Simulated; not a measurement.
# Zr3SbN4Br4, r2SCAN: a self-consistent calculation at fixed positions

Program: an electronic-structure code (development build), plane waves with its own PAW datasets. The cell is a crystal's, with a point defect. It was generated, and needn't be a real material.

## Input

Lengths are in Å, energies in eV and positions fractional. Keys for the starting density, mixing and convergence are left out.

```yaml
crystal:
  lattice:
    - [4.163871, 3.922124, -0.051688]
    - [-3.921331, 3.643348, -0.05112]
    - [-0.0006, -0.1249, 8.738232]
  atoms:
    - { symbol: Zr, position: [0.239377, 0.254887, 0.094177] }
    - { symbol: Sb, position: [0.749918, 0.741191, 0.097851] }
    - { symbol: Zr, position: [0.755444, 0.252958, 0.907945] }
    - { symbol: Zr, position: [0.245943, 0.754492, 0.897594] }
    - { symbol: "N", position: [0.005075, 0.003431, 0.963235] }
    - { symbol: "N", position: [0.505313, 0.492141, 0.968068] }
    - { symbol: "N", position: [0.49826, 0.000393, 0.034382] }
    - { symbol: "N", position: [0.989759, 0.50775, 0.033041] }
    - { symbol: Br, position: [0.995847, 0.990212, 0.34745] }
    - { symbol: Br, position: [0.502829, 0.518988, 0.345262] }
    - { symbol: Br, position: [0.497967, 0.993396, 0.644623] }
    - { symbol: Br, position: [0.996921, 0.5081, 0.654494] }
kpoints:
  mp_grid: { grid: [3, 4, 2], shift: [0.0, 0.5, 0.0] }
magnetization:
  spin_polarized: false
scf:
  occupations: { method: cold, width: 0.2124 }
  lower_state_search: "off"
hamiltonian:
  pseudopotentials: { kind: paw }
  xc: r2scan
basis:
  ecutwfc: 500
```

## Result

- Free energy: -31809.5869 eV per cell, -2650.7989 eV per atom (its zero depends on the PAW datasets)
- Energy extrapolated to zero smearing: -31809.5847 eV per cell
- Valence electrons: 99
- k-points at the start of the run: 12
- Spin: not polarised

Electrons near each atom are the smooth valence density's integral over a sphere (radii in Å: Zr 1.40, Sb 1.40, N 1.02, Br 1.40). The spheres may overlap, only waves up to 11 Å⁻¹ are summed, and the values aren't ionic charges.

| Atom | Electrons |
|---|---|
| Zr 1 | 10.17 |
| Sb 2 | 13.27 |
| Zr 3 | 10.27 |
| Zr 4 | 10.12 |
| N 5 | 5.09 |
| N 6 | 5.06 |
| N 7 | 4.99 |
| N 8 | 5.13 |
| Br 9 | 6.04 |
| Br 10 | 6.05 |
| Br 11 | 6.06 |
| Br 12 | 6.09 |

Long-wave Fourier components of the smooth valence density, as its integral over the cell times exp(-iG·r), in electrons:

| h k l | d, Å | Re | Im |
|---|---|---|---|
| 0 0 1 | 8.736 | 41.8 | -1.77 |
| 1 0 0 | 5.707 | 1.10 | 3.57 |
| 0 1 0 | 5.340 | -0.78 | 4.34 |
| 1 0 -1 | 4.822 | -1.55 | 2.37 |
| 1 0 1 | 4.734 | 3.64 | 3.13 |
| 0 1 -1 | 4.598 | -2.94 | 0.66 |
| 0 1 1 | 4.515 | 0.94 | 1.63 |
| 0 0 2 | 4.368 | 21.9 | -2.88 |
| 1 -1 0 | 4.036 | 2.94 | -0.95 |
| 1 1 0 | 3.775 | -3.03 | -1.77 |
| 1 -1 1 | 3.666 | 3.22 | -28.0 |
| 1 -1 -1 | 3.662 | 2.10 | 26.0 |
| 1 0 -2 | 3.503 | -3.26 | 1.14 |
| 1 1 -1 | 3.501 | -1.95 | -9.49 |

This state isn't known to be the ground state.
